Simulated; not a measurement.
# Fe2Si2Dy2, a composed functional: a self-consistent calculation at fixed positions

Program: an electronic-structure code (development build), plane waves with its own PAW datasets. The cell is a slab in vacuum. It was generated, and needn't be a real material.

## Input

Lengths are in Å, energies in eV and positions fractional. Keys for the starting density, mixing and convergence are left out.

```yaml
crystal:
  lattice:
    - [4.127635, 0.0, 0.0]
    - [1.93932, 3.517933, 0.0]
    - [0.0, 0.0, 16.823641]
  atoms:
    - { symbol: Fe, position: [0.285877, 0.37507, 0.273898] }
    - { symbol: Fe, position: [0.668918, 0.687455, 0.054297] }
    - { symbol: Si, position: [0.342112, 0.331062, 0.059111] }
    - { symbol: Si, position: [0.64665, 0.701067, 0.266002] }
    - { symbol: Dy, position: [0.952336, 0.01779, 0.162454] }
    - { symbol: Dy, position: [0.959332, 0.045355, 0.378017] }
kpoints:
  mp_grid: { grid: [5, 5, 1], shift: [0.0, 0.0, 0.0] }
magnetization:
  spin_polarized: false
scf:
  occupations: { method: fermi_dirac }
  lower_state_search: standard
hamiltonian:
  pseudopotentials: { kind: paw }
  xc: { exchange: r2scan, correlation: pbe }
basis:
  ecutwfc: 500
```

## Result

- Free energy: -31470.6416 eV per cell, -5245.1069 eV per atom (its zero depends on the PAW datasets)
- Energy extrapolated to zero smearing: -31470.3162 eV per cell
- Valence electrons: 80
- k-points at the start of the run: 13
- Spin: not polarised

Electrons near each atom are the smooth valence density's integral over a sphere (radii in Å: Fe 1.40, Si 1.40, Dy 1.40). The spheres may overlap, only waves up to 11 Å⁻¹ are summed, and the values aren't ionic charges.

| Atom | Electrons |
|---|---|
| Fe 1 | 15.92 |
| Fe 2 | 15.67 |
| Si 3 | 3.47 |
| Si 4 | 3.65 |
| Dy 5 | 17.91 |
| Dy 6 | 17.81 |

Long-wave Fourier components of the smooth valence density, as the integral over the cell of the density times exp(-iG·r), in electrons:

| h k l | d, Å | Re | Im |
|---|---|---|---|
| 0 0 1 | 16.824 | 11.9 | -56.5 |
| 0 0 2 | 8.412 | -11.5 | -4.71 |
| 0 0 3 | 5.608 | 10.4 | -13.1 |
| 0 0 4 | 4.206 | -8.66 | -10.3 |
| 1 0 0 | 3.615 | 16.3 | 6.32 |
| 1 0 1 | 3.534 | -10.3 | -4.33 |
| 1 0 -1 | 3.534 | -7.09 | 25.1 |
| 0 1 0 | 3.518 | 12.4 | -2.72 |
| 1 1 0 | 3.505 | 11.6 | 3.20 |
| 0 1 1 | 3.443 | -13.8 | 2.77 |
| 0 1 -1 | 3.443 | 1.87 | 22.5 |
| 1 1 1 | 3.431 | -1.20 | -18.6 |
| 1 1 -1 | 3.431 | -17.8 | 3.17 |
| 0 0 5 | 3.365 | 4.33 | -2.23 |

This state isn't known to be the ground state. Spin polarisation was switched off, and a magnetic state may lie much lower.
